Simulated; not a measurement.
# N10S3Nb3, PBE: a self-consistent calculation at fixed positions

Program: an electronic-structure code (development build), plane waves with its own PAW datasets. The cell is a stack of two films. It was generated, and needn't be a real material.

## Input

Lengths are in Å, energies in eV and positions fractional. Keys for the starting density, mixing and convergence are left out.

```yaml
crystal:
  lattice:
    - [3.583214, -0.012942, -0.026298]
    - [-0.010035, 2.786697, -0.006327]
    - [-0.14283, -0.044319, 19.622616]
  atoms:
    - { symbol: "N", position: [0.989109, 0.520195, 0.05568] }
    - { symbol: "N", position: [0.886938, 0.971829, 0.167212] }
    - { symbol: "N", position: [0.914593, 0.415396, 0.247509] }
    - { symbol: "N", position: [0.872355, 0.016094, 0.356114] }
    - { symbol: "N", position: [0.896113, 0.500643, 0.467528] }
    - { symbol: "N", position: [0.41866, 0.979645, 0.03433] }
    - { symbol: "N", position: [0.395524, 0.434254, 0.125551] }
    - { symbol: "N", position: [0.464082, 0.012266, 0.235571] }
    - { symbol: "N", position: [0.361111, 0.43814, 0.309956] }
    - { symbol: "N", position: [0.414858, 0.036014, 0.427048] }
    - { symbol: S, position: [0.344325, 0.569327, 0.613173] }
    - { symbol: S, position: [0.802733, 0.532615, 0.777169] }
    - { symbol: S, position: [0.367152, 0.585409, 0.938328] }
    - { symbol: Nb, position: [0.852023, 0.033561, 0.570886] }
    - { symbol: Nb, position: [0.320914, 0.094413, 0.720663] }
    - { symbol: Nb, position: [0.783891, 0.042866, 0.890094] }
kpoints:
  mp_grid: { grid: [5, 6, 1], shift: [0.0, 0.5, 0.0] }
magnetization:
  spin_polarized: false
scf:
  occupations: { method: fermi_dirac }
  lower_state_search: "off"
hamiltonian:
  pseudopotentials: { kind: paw }
  xc: pbe
basis:
  ecutwfc: 420
```

## Result

- Free energy: -20163.1677 eV per cell, -1260.1980 eV per atom (its zero depends on the PAW datasets)
- Energy extrapolated to zero smearing: -20163.0004 eV per cell
- Valence electrons: 107
- k-points at the start of the run: 15
- Spin: not polarised

Electrons near each atom are the smooth valence density's integral over a sphere (radii in Å: N 1.02, S 1.32, Nb 1.40). The spheres may overlap, only waves up to 11 Å⁻¹ are summed, and the values aren't ionic charges.

| Atom | Electrons |
|---|---|
| N 1 | 4.18 |
| N 2 | 4.15 |
| N 3 | 4.22 |
| N 4 | 4.07 |
| N 5 | 4.26 |
| N 6 | 4.25 |
| N 7 | 4.12 |
| N 8 | 4.23 |
| N 9 | 4.17 |
| N 10 | 4.06 |
| S 11 | 5.97 |
| S 12 | 5.73 |
| S 13 | 5.80 |
| Nb 14 | 11.65 |
| Nb 15 | 11.65 |
| Nb 16 | 11.78 |

Long-wave Fourier components of the smooth valence density, as its integral over the cell times exp(-iG·r), in electrons:

| h k l | d, Å | Re | Im |
|---|---|---|---|
| 0 0 1 | 19.621 | -0.25 | 5.88 |
| 0 0 2 | 9.810 | -3.03 | -3.00 |
| 0 0 3 | 6.540 | 0.40 | 7.44 |
| 0 0 4 | 4.905 | -1.11 | 0.20 |
| 0 0 5 | 3.924 | -5.08 | 4.08 |
| 1 0 0 | 3.583 | -0.08 | 4.90 |
| 1 0 -1 | 3.534 | -3.64 | -0.22 |
| 1 0 1 | 3.515 | -5.01 | -1.91 |
| 1 0 -2 | 3.381 | 12.2 | 6.40 |
| 1 0 2 | 3.350 | -3.48 | 5.00 |
| 0 0 6 | 3.270 | -20.0 | -9.30 |
| 1 0 -3 | 3.162 | 5.19 | -18.7 |
| 1 0 3 | 3.123 | -19.8 | -10.4 |
| 1 0 -4 | 2.914 | -7.81 | -0.58 |

This state isn't known to be the ground state.
